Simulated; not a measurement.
# InGaTe3, PBEsol: a self-consistent calculation at fixed positions

Program: an electronic-structure code (development build), plane waves with its own PAW datasets. The cell is a known structure type with other elements put in, at an estimated volume, with no exact symmetry. It was generated, and needn't be a real material.

## Input

Lengths are in Å, energies in eV and positions fractional. Keys for the starting density, mixing and convergence are left out.

```yaml
crystal:
  lattice:
    - [3.33519706, 6.2022633, -0.32702185]
    - [-3.52331297, 6.31087185, -0.12175376]
    - [-0.20698898, -0.26127148, 7.16163895]
  atoms:
    - { symbol: In, position: [0.334242, 0.354733, 0.49979] }
    - { symbol: Ga, position: [0.0028, 0.030891, 0.34272] }
    - { symbol: Te, position: [0.006851, 0.645235, 0.256314] }
    - { symbol: Te, position: [0.350924, 0.983656, 0.234147] }
    - { symbol: Te, position: [0.646103, 0.347504, 0.216903] }
kpoints:
  mp_grid: { grid: [3, 3, 3], shift: [0.5, 0.0, 0.5] }
magnetization:
  spin_polarized: false
scf:
  occupations: { method: fermi_dirac }
  lower_state_search: "off"
hamiltonian:
  pseudopotentials: { kind: paw }
  xc: pbesol
basis:
  ecutwfc: 420
```

## Result

- Free energy: -29971.1204 eV per cell, -5994.2241 eV per atom (its zero depends on the PAW datasets)
- Energy extrapolated to zero smearing: -29971.0333 eV per cell
- Valence electrons: 74
- k-points at the start of the run: 14
- Spin: not polarised

Electrons near each atom are the smooth valence density's integral over a sphere (radii in Å: In 1.40, Ga 1.40, Te 1.40). The spheres may overlap, only waves up to 11 Å⁻¹ are summed, and the values aren't ionic charges.

| Atom | Electrons |
|---|---|
| In 1 | 11.37 |
| Ga 2 | 12.03 |
| Te 3 | 14.03 |
| Te 4 | 14.03 |
| Te 5 | 14.05 |

Long-wave Fourier components of the smooth valence density, as its integral over the cell times exp(-iG·r), in electrons:

| h k l | d, Å | Re | Im |
|---|---|---|---|
| 0 0 1 | 7.138 | -14.2 | -52.7 |
| 1 1 0 | 6.242 | 5.99 | 7.79 |
| 0 1 0 | 6.091 | 1.96 | -9.91 |
| 1 0 0 | 5.919 | 3.19 | -10.3 |
| 1 1 -1 | 4.880 | 2.21 | -1.89 |
| 1 0 -1 | 4.765 | -2.57 | 16.7 |
| 0 1 1 | 4.675 | -0.24 | 0.05 |
| 0 1 -1 | 4.593 | 0.98 | 13.1 |
| 1 1 1 | 4.536 | -1.73 | -16.8 |
| 1 0 1 | 4.373 | -4.55 | 2.78 |
| 1 2 0 | 3.611 | 3.91 | -35.5 |
| 0 0 2 | 3.569 | -26.3 | 3.70 |
| 2 1 0 | 3.503 | 1.22 | 23.4 |
| 1 -1 0 | 3.423 | 0.87 | -22.9 |

This state isn't known to be the ground state.
